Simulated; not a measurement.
# Ba3In2O6, a composed functional: a self-consistent calculation at fixed positions

Program: an electronic-structure code (development build), plane waves with its own PAW datasets. The cell is strained, with displaced atoms. It was generated, and needn't be a real material.

## Input

Lengths are in Å, energies in eV and positions fractional. Keys for the starting density, mixing and convergence are left out.

```yaml
crystal:
  lattice:
    - [0.001388, 4.207694, -0.013752]
    - [4.196549, 0.001388, -0.006925]
    - [2.116918, 2.140187, -10.8962]
  atoms:
    - { symbol: Ba, position: [0.488522, 0.494541, 0.004751] }
    - { symbol: Ba, position: [0.262032, 0.28534, 0.356409] }
    - { symbol: Ba, position: [0.636905, 0.690244, 0.636642] }
    - { symbol: In, position: [0.08056, 0.121049, 0.80854] }
    - { symbol: In, position: [0.922645, 0.893274, 0.197361] }
    - { symbol: O, position: [0.624758, 0.027353, 0.810571] }
    - { symbol: O, position: [0.039101, 0.543047, 0.836269] }
    - { symbol: O, position: [0.488425, 0.855839, 0.173364] }
    - { symbol: O, position: [0.929934, 0.389275, 0.17061] }
    - { symbol: O, position: [0.226857, 0.21204, 0.599788] }
    - { symbol: O, position: [0.857774, 0.822159, 0.4033] }
kpoints:
  mp_grid: { grid: [4, 5, 2], shift: [0.5, 0.0, 0.5] }
magnetization:
  spin_polarized: false
scf:
  occupations: { method: fermi_dirac, width: 0.0178 }
  lower_state_search: "off"
hamiltonian:
  pseudopotentials: { kind: paw }
  xc:
    exchange: { pbe: { weight: 1.0, kappa: 0.693, mu: 0.1788 } }
    correlation: { pbe: { weight: 1.0, beta: 0.0599 } }
basis:
  ecutwfc: 420
```

## Result

- Free energy: -32252.2734 eV per cell, -2932.0249 eV per atom (its zero depends on the PAW datasets)
- Energy extrapolated to zero smearing: -32252.2734 eV per cell
- Valence electrons: 92
- k-points at the start of the run: 20
- Spin: not polarised

Electrons near each atom are the smooth valence density's integral over a sphere (radii in Å: Ba 1.40, In 1.40, O 0.95). The spheres may overlap, only waves up to 11 Å⁻¹ are summed, and the values aren't ionic charges.

| Atom | Electrons |
|---|---|
| Ba 1 | 7.42 |
| Ba 2 | 7.43 |
| Ba 3 | 7.40 |
| In 4 | 12.02 |
| In 5 | 11.89 |
| O 6 | 5.66 |
| O 7 | 5.70 |
| O 8 | 5.69 |
| O 9 | 5.67 |
| O 10 | 5.53 |
| O 11 | 5.57 |

Long-wave Fourier components of the smooth valence density, as its integral over the cell times exp(-iG·r), in electrons:

| h k l | d, Å | Re | Im |
|---|---|---|---|
| 0 0 1 | 10.886 | 6.98 | -0.42 |
| 0 0 2 | 5.443 | -21.2 | -0.50 |
| 1 0 1 | 4.136 | 6.07 | 0.11 |
| 1 0 0 | 4.126 | 11.9 | 1.31 |
| 0 1 1 | 4.123 | 6.84 | -0.13 |
| 0 1 0 | 4.118 | 8.22 | -0.22 |
| 1 0 2 | 3.650 | -8.81 | 4.84 |
| 0 1 2 | 3.638 | -7.15 | 1.77 |
| 1 0 -1 | 3.630 | -5.34 | 4.58 |
| 0 0 3 | 3.628 | -19.1 | 0.12 |
| 0 1 -1 | 3.628 | -12.0 | 0.71 |
| 1 0 3 | 3.036 | -14.8 | -5.68 |
| 0 1 3 | 3.027 | -13.8 | -3.44 |
| 0 1 -2 | 3.017 | -16.5 | -1.55 |

This state isn't known to be the ground state.
